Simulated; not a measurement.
# Al4P6, BLYP: a self-consistent calculation at fixed positions

Program: an electronic-structure code (development build), plane waves with its own PAW datasets. The cell is a known structure type with other elements put in, then strained and with its atoms displaced. It was generated, and needn't be a real material.

## Input

Lengths are in Å, energies in eV and positions fractional. Keys for the starting density, mixing and convergence are left out.

```yaml
crystal:
  lattice:
    - [5.695005, 0.100105, 0.066127]
    - [-2.760809, 4.733268, -0.085428]
    - [0.00242, -3.243937, 5.19605]
  atoms:
    - { symbol: Al, position: [0.354172, 0.707559, 0.045447] }
    - { symbol: Al, position: [0.143646, 0.295282, 0.439596] }
    - { symbol: Al, position: [0.651797, 0.296023, 0.943484] }
    - { symbol: Al, position: [0.847312, 0.699494, 0.558184] }
    - { symbol: P, position: [0.551808, 0.501969, 0.745484] }
    - { symbol: P, position: [0.256306, 0.811505, 0.749088] }
    - { symbol: P, position: [0.924508, 0.174248, 0.741314] }
    - { symbol: P, position: [0.447637, 0.506658, 0.239908] }
    - { symbol: P, position: [0.751987, 0.204887, 0.257211] }
    - { symbol: P, position: [0.070529, 0.810362, 0.257785] }
kpoints:
  mp_grid: { grid: [4, 5, 4], shift: [0.5, 0.5, 0.5] }
magnetization:
  spin_polarized: false
scf:
  occupations: { method: fermi_dirac }
  lower_state_search: "off"
hamiltonian:
  pseudopotentials: { kind: paw }
  xc: blyp
basis:
  ecutwfc: 420
```

## Result

- Free energy: -6714.0912 eV per cell, -671.4091 eV per atom (its zero depends on the PAW datasets)
- Energy extrapolated to zero smearing: -6713.9983 eV per cell
- Valence electrons: 42
- k-points at the start of the run: 40
- Spin: not polarised

Electrons near each atom are the smooth valence density's integral over a sphere (radii in Å: Al 1.40, P 1.39). The spheres may overlap, only waves up to 11 Å⁻¹ are summed, and the values aren't ionic charges.

| Atom | Electrons |
|---|---|
| Al 1 | 3.29 |
| Al 2 | 3.19 |
| Al 3 | 3.28 |
| Al 4 | 3.36 |
| P 5 | 4.96 |
| P 6 | 4.99 |
| P 7 | 4.97 |
| P 8 | 4.89 |
| P 9 | 5.01 |
| P 10 | 4.93 |

Long-wave Fourier components of the smooth valence density, as its integral over the cell times exp(-iG·r), in electrons:

| h k l | d, Å | Re | Im |
|---|---|---|---|
| 0 0 1 | 5.159 | -0.36 | 0.12 |
| 1 0 0 | 4.745 | -0.43 | 0.19 |
| 0 1 -1 | 4.596 | 0.04 | -0.35 |
| 1 -1 0 | 4.557 | -0.32 | 0.06 |
| 1 0 -1 | 4.164 | -3.30 | 0.01 |
| 1 -1 1 | 4.147 | -3.32 | 0.33 |
| 0 1 0 | 4.027 | -2.87 | 0.18 |
| 1 0 1 | 3.067 | -1.48 | -0.35 |
| 0 1 -2 | 3.041 | -0.97 | -0.40 |
| 1 -1 -1 | 2.971 | -0.48 | -0.12 |
| 2 -1 0 | 2.845 | -3.26 | -0.03 |
| 1 1 -1 | 2.824 | -2.47 | -0.01 |
| 1 -2 1 | 2.739 | -2.97 | -0.16 |
| 1 -1 2 | 2.642 | 0.35 | -0.40 |

This state isn't known to be the ground state.
